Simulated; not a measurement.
# Cs2TiKHg6, a composed functional: a self-consistent calculation at fixed positions

Program: an electronic-structure code (development build), plane waves with its own PAW datasets. The cell is a known structure type with other elements put in, at an estimated volume. It was generated, and needn't be a real material.

## Input

Lengths are in Å, energies in eV and positions fractional. Keys for the starting density, mixing and convergence are left out.

```yaml
crystal:
  lattice:
    - [0.0, 5.095705, 5.095705]
    - [5.095705, 0.0, 5.095705]
    - [5.095705, 5.095705, 0.0]
  atoms:
    - { symbol: Cs, position: [0.25, 0.25, 0.25] }
    - { symbol: Cs, position: [0.75, 0.75, 0.75] }
    - { symbol: Ti, position: [0.0, 0.0, 0.0] }
    - { symbol: K, position: [0.5, 0.5, 0.5] }
    - { symbol: Hg, position: [0.784, 0.216, 0.216] }
    - { symbol: Hg, position: [0.216, 0.784, 0.216] }
    - { symbol: Hg, position: [0.216, 0.784, 0.784] }
    - { symbol: Hg, position: [0.784, 0.216, 0.784] }
    - { symbol: Hg, position: [0.216, 0.216, 0.784] }
    - { symbol: Hg, position: [0.784, 0.784, 0.216] }
kpoints:
  mp_grid: { grid: [2, 2, 2], shift: [0, 0, 0] }
magnetization:
  spin_polarized: false
scf:
  occupations: { method: fermi_dirac }
hamiltonian:
  pseudopotentials: { kind: paw }
  xc: { exchange: pbesol, correlation: pbesol, exx: { coeff: 0.132 } }
basis:
  ecutwfc: 420
```

## Result

The hybrid ran on the mesh above. Its free energy and density were then corrected to a 3×3×3 mesh, by adding the change that a PBEsol run showed between the two meshes.

- Free energy: -97326.2977 eV per cell, -9732.6298 eV per atom (its zero depends on the PAW datasets)
- Valence electrons: 159
- k-points at the start of the run: 3
- Spin: not polarised

Electrons near each atom are the smooth valence density's integral over a sphere (radii in Å: Cs 1.40, Ti 1.40, K 1.40, Hg 1.40). The spheres may overlap, only waves up to 11 Å⁻¹ are summed, and the values aren't ionic charges.

| Atom | Electrons |
|---|---|
| Cs 1 | 6.73 |
| Cs 2 | 6.73 |
| Ti 3 | 13.37 |
| K 4 | 8.04 |
| Hg 5 | 18.86 |
| Hg 6 | 18.86 |
| Hg 7 | 18.86 |
| Hg 8 | 18.86 |
| Hg 9 | 18.86 |
| Hg 10 | 18.86 |

Long-wave Fourier components of the smooth valence density, as its integral over the cell times exp(-iG·r), in electrons:

| h k l | d, Å | Re | Im |
|---|---|---|---|
| 0 1 0 | 5.884 | 25.3 | 0.00 |
| 1 0 0 | 5.884 | 25.3 | 0.00 |
| 1 1 1 | 5.884 | 25.3 | 0.00 |
| 0 0 1 | 5.884 | 25.3 | 0.00 |
| 0 1 1 | 5.096 | 41.5 | 0.00 |
| 1 0 1 | 5.096 | 41.5 | 0.00 |
| 1 1 0 | 5.096 | 41.5 | 0.00 |
| 1 -1 0 | 3.603 | -1.13 | 0.00 |
| 1 2 1 | 3.603 | -1.13 | 0.00 |
| 2 1 1 | 3.603 | -1.13 | 0.00 |
| 0 1 -1 | 3.603 | -1.13 | 0.00 |
| 1 0 -1 | 3.603 | -1.13 | 0.00 |
| 1 1 2 | 3.603 | -1.13 | 0.00 |
| 0 2 1 | 3.073 | -2.07 | 0.00 |

This state isn't known to be the ground state.
